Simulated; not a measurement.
# CuCr2P2O8, r2SCAN: a self-consistent calculation at fixed positions

Program: an electronic-structure code (development build), plane waves with its own PAW datasets. The cell is a known structure type with other elements put in, at an estimated volume. It was generated, and needn't be a real material.

## Input

Lengths are in Å, energies in eV and positions fractional. Keys for the starting density, mixing and convergence are left out.

```yaml
crystal:
  lattice:
    - [4.60158164, 0.0, 0.0]
    - [1.83696902, 5.02627545, 0.0]
    - [0.41261988, 1.71033016, 6.20151916]
  atoms:
    - { symbol: Cu, position: [0.0, 0.0, 0.0] }
    - { symbol: Cr, position: [0.2932, 0.28014, 0.31066] }
    - { symbol: Cr, position: [0.7068, 0.71986, 0.68934] }
    - { symbol: P, position: [0.37203, 0.3199, 0.78682] }
    - { symbol: P, position: [0.62797, 0.6801, 0.21318] }
    - { symbol: O, position: [0.798, 0.3928, 0.3243] }
    - { symbol: O, position: [0.202, 0.6072, 0.6757] }
    - { symbol: O, position: [0.311, 0.6921, 0.1636] }
    - { symbol: O, position: [0.689, 0.3079, 0.8364] }
    - { symbol: O, position: [0.2297, 0.2256, 0.9932] }
    - { symbol: O, position: [0.7703, 0.7744, 0.0068] }
    - { symbol: O, position: [0.3801, 0.1346, 0.6523] }
    - { symbol: O, position: [0.6199, 0.8654, 0.3477] }
kpoints:
  mp_grid: { grid: [4, 4, 3], shift: [0.0, 0.0, 0.0] }
magnetization:
  spin_polarized: false
scf:
  occupations: { method: tetrahedron }
  lower_state_search: "off"
hamiltonian:
  pseudopotentials: { kind: paw }
  xc: r2scan
basis:
  ecutwfc: 500
```

## Result

- Free energy: -19461.3679 eV per cell, -1497.0283 eV per atom (its zero depends on the PAW datasets)
- Valence electrons: 105
- k-points at the start of the run: 26
- Spin: not polarised

Electrons near each atom are the smooth valence density's integral over a sphere (radii in Å: Cu 1.40, Cr 1.40, P 1.39, O 0.95). The spheres may overlap, only waves up to 11 Å⁻¹ are summed, and the values aren't ionic charges.

| Atom | Electrons |
|---|---|
| Cu 1 | 19.62 |
| Cr 2 | 12.98 |
| Cr 3 | 12.98 |
| P 4 | 11.18 |
| P 5 | 11.18 |
| O 6 | 6.00 |
| O 7 | 6.00 |
| O 8 | 6.03 |
| O 9 | 6.03 |
| O 10 | 6.06 |
| O 11 | 6.06 |
| O 12 | 6.01 |
| O 13 | 6.01 |

Long-wave Fourier components of the smooth valence density, as its integral over the cell times exp(-iG·r), in electrons:

| h k l | d, Å | Re | Im |
|---|---|---|---|
| 0 0 1 | 6.202 | 15.6 | 0.00 |
| 0 1 0 | 4.845 | 6.31 | 0.00 |
| 0 1 1 | 4.432 | 10.8 | 0.00 |
| 1 0 0 | 4.320 | -0.48 | 0.00 |
| 1 1 0 | 3.960 | -11.0 | 0.00 |
| 1 1 1 | 3.664 | 17.2 | 0.00 |
| 1 0 -1 | 3.599 | 27.9 | 0.00 |
| 1 0 1 | 3.492 | 10.2 | 0.00 |
| 0 1 -1 | 3.404 | 21.8 | 0.00 |
| 0 0 2 | 3.101 | -5.63 | 0.00 |
| 1 1 -1 | 3.085 | 23.8 | 0.00 |
| 0 1 2 | 2.999 | 43.3 | 0.00 |
| 1 -1 0 | 2.788 | 29.6 | 0.00 |
| 1 -1 -1 | 2.727 | 9.12 | 0.00 |

This state isn't known to be the ground state.
